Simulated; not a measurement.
# PtSnHf, PBE: a self-consistent calculation at fixed positions

Program: an electronic-structure code (development build), plane waves with its own PAW datasets. The cell is disordered. It was generated, and needn't be a real material.

## Input

Lengths are in Å, energies in eV and positions fractional. Keys for the starting density, mixing and convergence are left out.

```yaml
crystal:
  lattice:
    - [3.899955, 1.039588, 0.053347]
    - [-0.001626, 4.467452, 0.379992]
    - [0.475388, -0.195586, 4.028947]
  atoms:
    - { symbol: Pt, position: [0.937122, 0.656582, 0.938068] }
    - { symbol: Sn, position: [0.298417, 0.057084, 0.040893] }
    - { symbol: Hf, position: [0.666382, 0.316774, 0.487623] }
kpoints:
  mp_grid: { grid: [5, 4, 5], shift: [0.5, 0.0, 0.0] }
magnetization:
  spin_polarized: false
scf:
  occupations: { method: fermi_dirac }
  lower_state_search: "off"
hamiltonian:
  pseudopotentials: { kind: paw }
  xc: pbe
basis:
  ecutwfc: 420
```

## Result

- Free energy: -34269.1727 eV per cell, -11423.0576 eV per atom (its zero depends on the PAW datasets)
- Energy extrapolated to zero smearing: -34269.1332 eV per cell
- Valence electrons: 58
- k-points at the start of the run: 51
- Spin: not polarised

Electrons near each atom are the smooth valence density's integral over a sphere (radii in Å: Pt 1.40, Sn 1.40, Hf 1.40). The spheres may overlap, only waves up to 11 Å⁻¹ are summed, and the values aren't ionic charges.

| Atom | Electrons |
|---|---|
| Pt 1 | 16.95 |
| Sn 2 | 12.45 |
| Hf 3 | 23.71 |

Long-wave Fourier components of the smooth valence density, as the integral over the cell of the density times exp(-iG·r), in electrons:

| h k l | d, Å | Re | Im |
|---|---|---|---|
| 0 1 0 | 4.332 | -6.44 | -11.1 |
| 0 0 1 | 4.035 | 2.02 | 0.98 |
| 1 0 0 | 3.878 | -0.70 | 12.9 |
| 1 1 0 | 3.344 | 2.88 | 1.54 |
| 0 1 1 | 2.963 | 3.37 | 17.4 |
| 1 0 1 | 2.961 | 12.9 | -13.4 |
| 0 1 -1 | 2.942 | 14.0 | 24.6 |
| 1 1 1 | 2.710 | -31.2 | -5.49 |
| 1 0 -1 | 2.656 | 16.0 | -21.3 |
| 1 -1 0 | 2.581 | -10.5 | -28.8 |
| 1 1 -1 | 2.458 | -22.3 | 0.61 |
| 1 -1 1 | 2.244 | 7.45 | -1.60 |
| 0 2 0 | 2.166 | -7.34 | -0.56 |
| 1 2 0 | 2.138 | -8.86 | -22.4 |

This state isn't known to be the ground state.
